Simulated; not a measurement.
# CaMgC2O6, a composed functional: a self-consistent calculation at fixed positions

Program: an electronic-structure code (development build), plane waves with its own PAW datasets. The cell matches entry 9001043 of the Crystallography Open Database, at 1.048 times its volume per atom.

## Input

Lengths are in Å, energies in eV and positions fractional. Keys for the starting density, mixing and convergence are left out.

```yaml
crystal:
  lattice:
    - [2.44310921, 1.41053375, 5.43262987]
    - [-2.44310921, 1.41053375, 5.43262987]
    - [0.0, -2.82105734, 5.43262987]
  atoms:
    - { symbol: Ca, position: [0.0, 0.0, 0.0] }
    - { symbol: Mg, position: [0.5, 0.5, 0.5] }
    - { symbol: C, position: [0.243, 0.243, 0.243] }
    - { symbol: C, position: [0.757, 0.757, 0.757] }
    - { symbol: O, position: [0.4917, 0.9615, 0.2791] }
    - { symbol: O, position: [0.2791, 0.4917, 0.9615] }
    - { symbol: O, position: [0.9615, 0.2791, 0.4917] }
    - { symbol: O, position: [0.5083, 0.0385, 0.7209] }
    - { symbol: O, position: [0.7209, 0.5083, 0.0385] }
    - { symbol: O, position: [0.0385, 0.7209, 0.5083] }
kpoints:
  mp_grid: { grid: [5, 5, 5], shift: [0.5, 0.5, 0.5] }
magnetization:
  spin_polarized: false
scf:
  occupations: { method: fermi_dirac }
  lower_state_search: "off"
hamiltonian:
  pseudopotentials: { kind: paw }
  xc: { exchange: { rpw86: 0.37, pbe: 0.63 }, correlation: pbe }
basis:
  ecutwfc: 420
```

## Result

- Free energy: -7679.9425 eV per cell, -767.9942 eV per atom (its zero depends on the PAW datasets)
- Energy extrapolated to zero smearing: -7679.9425 eV per cell
- Valence electrons: 64
- k-points at the start of the run: 23
- Spin: not polarised

Electrons near each atom are the smooth valence density's integral over a sphere (radii in Å: Ca 1.40, Mg 1.40, C 1.06, O 0.95). The spheres may overlap, only waves up to 11 Å⁻¹ are summed, and the values aren't ionic charges.

| Atom | Electrons |
|---|---|
| Ca 1 | 8.44 |
| Mg 2 | 9.35 |
| C 3 | 5.75 |
| C 4 | 5.75 |
| O 5 | 5.96 |
| O 6 | 5.96 |
| O 7 | 5.96 |
| O 8 | 5.96 |
| O 9 | 5.96 |
| O 10 | 5.96 |

Long-wave Fourier components of the smooth valence density, as its integral over the cell times exp(-iG·r), in electrons:

| h k l | d, Å | Re | Im |
|---|---|---|---|
| 1 1 1 | 5.433 | -5.23 | 0.00 |
| 0 0 1 | 4.096 | -2.94 | 0.00 |
| 0 1 0 | 4.096 | -2.94 | 0.00 |
| 1 0 0 | 4.096 | -2.94 | 0.00 |
| 0 1 1 | 3.755 | 1.72 | 0.00 |
| 1 0 1 | 3.755 | 1.72 | 0.00 |
| 1 1 0 | 3.755 | 1.72 | 0.00 |
| 1 1 2 | 2.935 | 23.5 | 0.00 |
| 1 2 1 | 2.935 | 23.5 | 0.00 |
| 2 1 1 | 2.935 | 23.5 | 0.00 |
| 2 2 2 | 2.716 | -16.2 | 0.00 |
| 1 2 2 | 2.582 | 2.06 | 0.00 |
| 2 1 2 | 2.582 | 2.06 | 0.00 |
| 2 2 1 | 2.582 | 2.06 | 0.00 |

This state isn't known to be the ground state.
